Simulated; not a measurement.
# Y2Cl2V2O8, PBE: a self-consistent calculation at fixed positions

Program: an electronic-structure code (development build), plane waves with its own PAW datasets. The cell is a known structure type with other elements put in, then strained and with its atoms displaced. It was generated, and needn't be a real material.

## Input

Lengths are in Å, energies in eV and positions fractional. Keys for the starting density, mixing and convergence are left out.

```yaml
crystal:
  lattice:
    - [5.204216, 3.637647, -0.459999]
    - [5.108354, -3.5021, -0.267414]
    - [2.496303, 0.20074, -6.790131]
  atoms:
    - { symbol: "Y", position: [0.229288, 0.224623, 0.886294] }
    - { symbol: "Y", position: [0.771597, 0.7875, 0.116618] }
    - { symbol: Cl, position: [0.01966, 0.003081, 0.245075] }
    - { symbol: Cl, position: [0.99662, 0.989451, 0.761098] }
    - { symbol: V, position: [0.361702, 0.350053, 0.273507] }
    - { symbol: V, position: [0.63631, 0.639426, 0.726373] }
    - { symbol: O, position: [0.296798, 0.299354, 0.528801] }
    - { symbol: O, position: [0.70348, 0.709459, 0.463307] }
    - { symbol: O, position: [0.449953, 0.456037, 0.801908] }
    - { symbol: O, position: [0.544139, 0.55, 0.199636] }
    - { symbol: O, position: [0.499963, 0.887377, 0.85716] }
    - { symbol: O, position: [0.106999, 0.493608, 0.163867] }
    - { symbol: O, position: [0.492493, 0.117014, 0.151835] }
    - { symbol: O, position: [0.897418, 0.513155, 0.844403] }
kpoints:
  mp_grid: { grid: [3, 3, 3], shift: [0.5, 0.5, 0.0] }
magnetization:
  spin_polarized: false
scf:
  occupations: { method: fermi_dirac }
  lower_state_search: "off"
hamiltonian:
  pseudopotentials: { kind: paw }
  xc: pbe
basis:
  ecutwfc: 420
```

## Result

- Free energy: -20233.0344 eV per cell, -1445.2167 eV per atom (its zero depends on the PAW datasets)
- Energy extrapolated to zero smearing: -20232.8607 eV per cell
- Valence electrons: 110
- k-points at the start of the run: 14
- Spin: not polarised

Electrons near each atom are the smooth valence density's integral over a sphere (radii in Å: Y 1.40, Cl 1.28, V 1.40, O 0.95). The spheres may overlap, only waves up to 11 Å⁻¹ are summed, and the values aren't ionic charges.

| Atom | Electrons |
|---|---|
| Y 1 | 8.91 |
| Y 2 | 8.89 |
| Cl 3 | 6.17 |
| Cl 4 | 6.18 |
| V 5 | 14.01 |
| V 6 | 13.54 |
| O 7 | 5.63 |
| O 8 | 5.61 |
| O 9 | 5.64 |
| O 10 | 5.56 |
| O 11 | 5.62 |
| O 12 | 5.56 |
| O 13 | 5.71 |
| O 14 | 5.54 |

Long-wave Fourier components of the smooth valence density, as its integral over the cell times exp(-iG·r), in electrons:

| h k l | d, Å | Re | Im |
|---|---|---|---|
| 0 0 1 | 6.591 | 16.0 | -0.79 |
| 1 0 0 | 5.702 | -16.7 | -1.30 |
| 0 1 0 | 5.673 | -15.1 | 0.12 |
| 1 0 1 | 5.100 | -4.94 | -0.04 |
| 1 1 1 | 4.900 | 18.2 | 1.19 |
| 0 1 1 | 4.819 | -4.36 | -0.71 |
| 1 1 0 | 4.714 | -25.0 | 0.63 |
| 0 1 -1 | 3.919 | 10.7 | 0.90 |
| 1 0 -1 | 3.804 | 8.42 | -0.35 |
| 1 -1 0 | 3.566 | 43.9 | -0.37 |
| 1 1 2 | 3.443 | -6.13 | -0.79 |
| 0 0 2 | 3.296 | -28.4 | 1.15 |
| 1 0 2 | 3.294 | 15.0 | 0.84 |
| 1 1 -1 | 3.255 | -26.9 | -1.04 |

This state isn't known to be the ground state.
